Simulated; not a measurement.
# CsHgO9, r2SCAN: a self-consistent calculation at fixed positions

Program: an electronic-structure code (development build), plane waves with its own PAW datasets. The cell is a known structure type with other elements put in, at an estimated volume, with no exact symmetry. It was generated, and needn't be a real material.

## Input

Lengths are in Å, energies in eV and positions fractional. Keys for the starting density, mixing and convergence are left out.

```yaml
crystal:
  lattice:
    - [5.09437551, 0.03212266, 0.03719023]
    - [0.03212266, 5.24680448, -0.07765359]
    - [0.03719023, -0.07765359, 5.18648356]
  atoms:
    - { symbol: Cs, position: [0.998324, 0.001303, 0.998519] }
    - { symbol: Hg, position: [0.501337, 0.492608, 0.493133] }
    - { symbol: O, position: [0.997465, 0.50043, 0.502473] }
    - { symbol: O, position: [0.50119, 0.999026, 0.493534] }
    - { symbol: O, position: [0.501275, 0.501762, 0.995597] }
    - { symbol: O, position: [0.000314, 0.242006, 0.502378] }
    - { symbol: O, position: [0.003398, 0.757902, 0.501055] }
    - { symbol: O, position: [0.505426, 0.004351, 0.240054] }
    - { symbol: O, position: [0.495285, 0.008947, 0.765788] }
    - { symbol: O, position: [0.246016, 0.503075, 0.005551] }
    - { symbol: O, position: [0.749338, 0.503213, 0.995401] }
kpoints:
  mp_grid: { grid: [4, 4, 4], shift: [0.0, 0.5, 0.0] }
magnetization:
  spin_polarized: false
scf:
  occupations: { method: gaussian, width: 0.1566 }
  lower_state_search: "off"
hamiltonian:
  pseudopotentials: { kind: paw }
  xc: r2scan
basis:
  ecutwfc: 500
```

## Result

- Free energy: -24594.1164 eV per cell, -2235.8288 eV per atom (its zero depends on the PAW datasets)
- Energy extrapolated to zero smearing: -24593.9806 eV per cell
- Valence electrons: 83
- k-points at the start of the run: 32
- Spin: not polarised

Electrons near each atom are the smooth valence density's integral over a sphere (radii in Å: Cs 1.40, Hg 1.40, O 0.95). The spheres may overlap, only waves up to 11 Å⁻¹ are summed, and the values aren't ionic charges.

| Atom | Electrons |
|---|---|
| Cs 1 | 6.75 |
| Hg 2 | 18.43 |
| O 3 | 5.97 |
| O 4 | 5.95 |
| O 5 | 6.24 |
| O 6 | 5.65 |
| O 7 | 5.65 |
| O 8 | 5.73 |
| O 9 | 5.55 |
| O 10 | 5.75 |
| O 11 | 5.84 |

Long-wave Fourier components of the smooth valence density, as its integral over the cell times exp(-iG·r), in electrons:

| h k l | d, Å | Re | Im |
|---|---|---|---|
| 0 1 0 | 5.245 | -15.3 | -0.95 |
| 0 0 1 | 5.184 | -15.2 | -0.56 |
| 1 0 0 | 5.094 | -15.8 | 0.26 |
| 0 1 -1 | 3.743 | 4.71 | 0.47 |
| 1 1 0 | 3.678 | 4.79 | 0.81 |
| 1 0 1 | 3.660 | 3.71 | 0.81 |
| 0 1 1 | 3.633 | 4.79 | 1.04 |
| 1 -1 0 | 3.631 | 4.51 | -1.10 |
| 1 0 -1 | 3.607 | 3.60 | -0.91 |
| 1 -1 1 | 3.019 | 2.41 | 0.48 |
| 1 1 -1 | 3.014 | 1.12 | -0.13 |
| 1 1 1 | 2.985 | 2.06 | -0.68 |
| 1 -1 -1 | 2.931 | 1.10 | 0.94 |
| 0 2 0 | 2.622 | 31.9 | 0.02 |

This state isn't known to be the ground state.
